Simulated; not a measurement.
# Cr2Cl6Rb2, PBE +U: a self-consistent calculation at fixed positions

Program: an electronic-structure code (development build), plane waves with its own PAW datasets. The cell is a known structure type with other elements put in, at an estimated volume. It was generated, and needn't be a real material.

## Input

Lengths are in Å, energies in eV and positions fractional. Keys for the starting density, mixing and convergence are left out.

```yaml
crystal:
  lattice:
    - [0.0, 5.06097191, 5.06097191]
    - [5.06097191, 0.0, 5.06097191]
    - [5.06097191, 5.06097191, 0.0]
  atoms:
    - { symbol: Cr, position: [0.0, 0.0, 0.0], spin: 4.0 }
    - { symbol: Cr, position: [0.5, 0.5, 0.5], spin: 4.0 }
    - { symbol: Cl, position: [0.75, 0.25, 0.25] }
    - { symbol: Cl, position: [0.25, 0.75, 0.75] }
    - { symbol: Cl, position: [0.25, 0.75, 0.25] }
    - { symbol: Cl, position: [0.75, 0.25, 0.75] }
    - { symbol: Cl, position: [0.25, 0.25, 0.75] }
    - { symbol: Cl, position: [0.75, 0.75, 0.25] }
    - { symbol: Rb, position: [0.25, 0.25, 0.25] }
    - { symbol: Rb, position: [0.75, 0.75, 0.75] }
kpoints:
  mp_grid: { grid: [3, 3, 3], shift: [0.0, 0.0, 0.0] }
magnetization:
  spin_polarized: true
scf:
  occupations: { method: gaussian, width: 0.0253 }
hamiltonian:
  pseudopotentials: { kind: paw }
  xc: pbe
  hubbard:
    projectors: all-electron-ortho-atomic
    sites: [{ species: Cr, l: d, u_eff: 2.61 }]
basis:
  ecutwfc: 420
```

## Result

- Free energy: -19778.9544 eV per cell, -1977.8954 eV per atom (its zero depends on the PAW datasets)
- Energy extrapolated to zero smearing: -19778.9544 eV per cell
- Valence electrons: 88
- k-points at the start of the run: 14 (the crystal's symmetry wasn't imposed)
- Spin: collinear
- Total spin moment of the cell: about 8.0 μB

Electrons near each atom are the smooth valence density's integral over a sphere (radii in Å: Cr 1.40, Cl 1.28, Rb 1.40). The spheres may overlap, only waves up to 11 Å⁻¹ are summed, and the values aren't ionic charges. The spin moments are the program's own, from other spheres that don't overlap.

| Atom | Electrons | Spin moment, μB |
|---|---|---|
| Cr 1 | 12.90 | 3.61 |
| Cr 2 | 12.90 | 3.62 |
| Cl 3 | 6.25 | -0.03 |
| Cl 4 | 6.25 | -0.03 |
| Cl 5 | 6.25 | -0.03 |
| Cl 6 | 6.25 | -0.03 |
| Cl 7 | 6.25 | -0.03 |
| Cl 8 | 6.25 | -0.03 |
| Rb 9 | 7.44 | 0.00 |
| Rb 10 | 7.44 | 0.00 |

Long-wave Fourier components of the smooth valence density, as its integral over the cell times exp(-iG·r), in electrons:

| h k l | d, Å | Re | Im |
|---|---|---|---|
| 0 1 1 | 5.061 | 21.5 | 0.00 |
| 1 0 1 | 5.061 | 21.5 | 0.00 |
| 1 1 0 | 5.061 | 21.5 | 0.00 |
| 1 2 1 | 3.579 | 21.8 | 0.00 |
| 2 1 1 | 3.579 | 21.8 | 0.00 |
| 0 1 -1 | 3.579 | 21.8 | 0.00 |
| 1 0 -1 | 3.579 | 21.8 | 0.00 |
| 1 1 2 | 3.579 | 21.8 | 0.00 |
| 1 -1 0 | 3.579 | 21.8 | 0.00 |
| 0 0 2 | 2.922 | -10.0 | 0.00 |
| 0 2 0 | 2.922 | -10.0 | 0.00 |
| 2 0 0 | 2.922 | -10.0 | 0.00 |
| 2 2 2 | 2.922 | -10.0 | 0.00 |
| 0 2 2 | 2.530 | 38.8 | 0.00 |

This state isn't known to be the ground state.
